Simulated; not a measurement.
# BiAgCs2Br6, RPBE: a self-consistent calculation at fixed positions

Program: an electronic-structure code (development build), plane waves with its own PAW datasets. The cell is strained, with displaced atoms. It was generated, and needn't be a real material.

## Input

Lengths are in Å, energies in eV and positions fractional. Keys for the starting density, mixing and convergence are left out.

```yaml
crystal:
  lattice:
    - [0.035775, 5.512693, 5.976442]
    - [5.248305, 0.23629, 5.775928]
    - [5.375481, 5.439354, 0.109114]
  atoms:
    - { symbol: Bi, position: [0.999729, 0.997936, 0.003951] }
    - { symbol: Ag, position: [0.494917, 0.501782, 0.495936] }
    - { symbol: Cs, position: [0.24225, 0.241945, 0.258294] }
    - { symbol: Cs, position: [0.745325, 0.746584, 0.759025] }
    - { symbol: Br, position: [0.241198, 0.760642, 0.246226] }
    - { symbol: Br, position: [0.258792, 0.759472, 0.734803] }
    - { symbol: Br, position: [0.748432, 0.235501, 0.764936] }
    - { symbol: Br, position: [0.755932, 0.248679, 0.251693] }
    - { symbol: Br, position: [0.242049, 0.252814, 0.744675] }
    - { symbol: Br, position: [0.752214, 0.745789, 0.261962] }
kpoints:
  mp_grid: { grid: [3, 3, 3], shift: [0.0, 0.5, 0.0] }
magnetization:
  spin_polarized: false
scf:
  occupations: { method: fermi_dirac }
  lower_state_search: "off"
hamiltonian:
  pseudopotentials: { kind: paw }
  xc: rpbe
basis:
  ecutwfc: 420
```

## Result

- Free energy: -48118.1360 eV per cell, -4811.8136 eV per atom (its zero depends on the PAW datasets)
- Energy extrapolated to zero smearing: -48118.1358 eV per cell
- Valence electrons: 94
- k-points at the start of the run: 14
- Spin: not polarised

Electrons near each atom are the smooth valence density's integral over a sphere (radii in Å: Bi 1.40, Ag 1.40, Cs 1.40, Br 1.40). The spheres may overlap, only waves up to 11 Å⁻¹ are summed, and the values aren't ionic charges.

| Atom | Electrons |
|---|---|
| Bi 1 | 12.79 |
| Ag 2 | 17.98 |
| Cs 3 | 6.70 |
| Cs 4 | 6.70 |
| Br 5 | 6.21 |
| Br 6 | 6.19 |
| Br 7 | 6.18 |
| Br 8 | 6.20 |
| Br 9 | 6.11 |
| Br 10 | 6.11 |

Long-wave Fourier components of the smooth valence density, as its integral over the cell times exp(-iG·r), in electrons:

| h k l | d, Å | Re | Im |
|---|---|---|---|
| 1 1 1 | 6.469 | -4.26 | -0.89 |
| 1 0 0 | 6.399 | -3.92 | -0.50 |
| 0 0 1 | 6.310 | -5.14 | -0.76 |
| 0 1 0 | 6.109 | -3.39 | 0.35 |
| 1 1 0 | 5.814 | 27.2 | -1.00 |
| 1 0 1 | 5.350 | 26.7 | 0.82 |
| 0 1 1 | 5.292 | 26.7 | -0.28 |
| 2 1 1 | 4.051 | 25.6 | 0.45 |
| 1 0 -1 | 3.949 | 25.2 | 2.22 |
| 1 2 1 | 3.879 | 25.0 | 1.65 |
| 0 1 -1 | 3.832 | 24.8 | -0.53 |
| 1 1 2 | 3.822 | 24.7 | 0.35 |
| 1 -1 0 | 3.705 | 24.3 | 0.65 |
| 2 1 0 | 3.509 | -6.09 | -0.61 |

This state isn't known to be the ground state.
